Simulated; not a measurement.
# Mn10C4, PBE: a self-consistent calculation at fixed positions

Program: an electronic-structure code (development build), plane waves with its own PAW datasets. The cell is strained, with displaced atoms. It was generated, and needn't be a real material.

## Input

Lengths are in Å, energies in eV and positions fractional. Keys for the starting density, mixing and convergence are left out.

```yaml
crystal:
  lattice:
    - [-0.025528, 4.568006, -0.003832]
    - [5.88879, -2.316488, 0.019956]
    - [0.673649, 0.000409, -5.028753]
  atoms:
    - { symbol: Mn, position: [0.20888, 0.214269, 0.57116] }
    - { symbol: Mn, position: [0.997353, 0.826619, 0.919021] }
    - { symbol: Mn, position: [0.783231, 0.803025, 0.446968] }
    - { symbol: Mn, position: [0.005229, 0.19471, 0.067908] }
    - { symbol: Mn, position: [0.800925, 0.40358, 0.718614] }
    - { symbol: Mn, position: [0.361432, 0.549157, 0.778213] }
    - { symbol: Mn, position: [0.173451, 0.553184, 0.310714] }
    - { symbol: Mn, position: [0.614029, 0.450335, 0.213632] }
    - { symbol: Mn, position: [0.597748, 0.000586, 0.739533] }
    - { symbol: Mn, position: [0.390889, 0.98773, 0.234704] }
    - { symbol: C, position: [0.44463, 0.230713, 0.938455] }
    - { symbol: C, position: [0.173194, 0.781889, 0.558242] }
    - { symbol: C, position: [0.593962, 0.770976, 0.084974] }
    - { symbol: C, position: [0.802918, 0.221958, 0.407164] }
kpoints:
  mp_grid: { grid: [4, 3, 4], shift: [0.0, 0.0, 0.5] }
magnetization:
  spin_polarized: false
scf:
  occupations: { method: fermi_dirac }
  lower_state_search: "off"
hamiltonian:
  pseudopotentials: { kind: paw }
  xc: pbe
basis:
  ecutwfc: 420
```

## Result

- Free energy: -39991.2701 eV per cell, -2856.5193 eV per atom (its zero depends on the PAW datasets)
- Energy extrapolated to zero smearing: -39990.9549 eV per cell
- Valence electrons: 166
- k-points at the start of the run: 24
- Spin: not polarised

Electrons near each atom are the smooth valence density's integral over a sphere (radii in Å: Mn 1.40, C 1.06). The spheres may overlap, only waves up to 11 Å⁻¹ are summed, and the values aren't ionic charges.

| Atom | Electrons |
|---|---|
| Mn 1 | 15.14 |
| Mn 2 | 15.15 |
| Mn 3 | 15.25 |
| Mn 4 | 15.18 |
| Mn 5 | 15.47 |
| Mn 6 | 15.14 |
| Mn 7 | 15.31 |
| Mn 8 | 15.29 |
| Mn 9 | 15.37 |
| Mn 10 | 15.47 |
| C 11 | 4.06 |
| C 12 | 3.96 |
| C 13 | 3.95 |
| C 14 | 3.96 |

Long-wave Fourier components of the smooth valence density, as its integral over the cell times exp(-iG·r), in electrons:

| h k l | d, Å | Re | Im |
|---|---|---|---|
| 0 1 0 | 5.826 | -2.20 | -3.46 |
| 0 0 1 | 5.031 | -2.52 | 2.12 |
| 1 -1 0 | 4.269 | 4.12 | 3.82 |
| 1 0 0 | 4.237 | 0.15 | -0.48 |
| 0 1 1 | 4.078 | 7.19 | -0.33 |
| 0 1 -1 | 3.585 | 1.01 | -3.25 |
| 1 -1 -1 | 3.332 | 5.49 | -3.16 |
| 1 0 1 | 3.321 | -3.07 | 1.15 |
| 1 -1 1 | 3.184 | -6.08 | -3.85 |
| 1 0 -1 | 3.166 | 9.45 | -0.27 |
| 1 -2 0 | 2.975 | -6.66 | -5.12 |
| 1 1 0 | 2.943 | -4.53 | 1.20 |
| 0 2 0 | 2.913 | 9.14 | 8.76 |
| 1 -2 -1 | 2.679 | -19.0 | -3.52 |

This state isn't known to be the ground state.
